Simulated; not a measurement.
# W, PBE: a self-consistent calculation at fixed positions

Program: an electronic-structure code (development build), plane waves with its own PAW datasets. The cell is a known structure type with other elements put in, at an estimated volume. It was generated, and needn't be a real material.

## Input

Lengths are in Å, energies in eV and positions fractional. Keys for the starting density, mixing and convergence are left out.

```yaml
crystal:
  lattice:
    - [-1.584541, 1.584541, 1.584541]
    - [1.584541, -1.584541, 1.584541]
    - [1.584541, 1.584541, -1.584541]
  atoms:
    - { symbol: W, position: [0.0, 0.0, 0.0] }
kpoints:
  mp_grid: { grid: [8, 8, 8], shift: [0.5, 0.5, 0.5] }
magnetization:
  spin_polarized: false
scf:
  occupations: { method: gaussian, width: 0.0246 }
  lower_state_search: "off"
hamiltonian:
  pseudopotentials: { kind: paw }
  xc: pbe
basis:
  ecutwfc: 420
```

## Result

- Free energy: -10384.8130 eV per cell, -10384.8130 eV per atom (its zero depends on the PAW datasets)
- Energy extrapolated to zero smearing: -10384.8130 eV per cell
- Valence electrons: 14
- k-points at the start of the run: 26
- Spin: not polarised

Electrons near each atom are the smooth valence density's integral over a sphere (radii in Å: W 1.40). The spheres may overlap, only waves up to 11 Å⁻¹ are summed, and the values aren't ionic charges.

| Atom | Electrons |
|---|---|
| W 1 | 12.67 |

Long-wave Fourier components of the smooth valence density, as its integral over the cell times exp(-iG·r), in electrons:

| h k l | d, Å | Re | Im |
|---|---|---|---|
| 0 0 1 | 2.241 | 4.78 | 0.00 |
| 0 1 0 | 2.241 | 4.78 | 0.00 |
| 0 1 -1 | 2.241 | 4.78 | 0.00 |
| 1 0 0 | 2.241 | 4.78 | 0.00 |
| 1 0 -1 | 2.241 | 4.78 | 0.00 |
| 1 -1 0 | 2.241 | 4.78 | 0.00 |
| 1 1 -1 | 1.585 | 2.14 | 0.00 |
| 1 -1 1 | 1.585 | 2.14 | 0.00 |
| 1 -1 -1 | 1.585 | 2.14 | 0.00 |
| 2 -1 -1 | 1.294 | 1.01 | 0.00 |
| 0 1 1 | 1.294 | 1.01 | 0.00 |
| 0 1 -2 | 1.294 | 1.01 | 0.00 |
| 0 2 -1 | 1.294 | 1.01 | 0.00 |
| 1 0 1 | 1.294 | 1.01 | 0.00 |

This state isn't known to be the ground state.
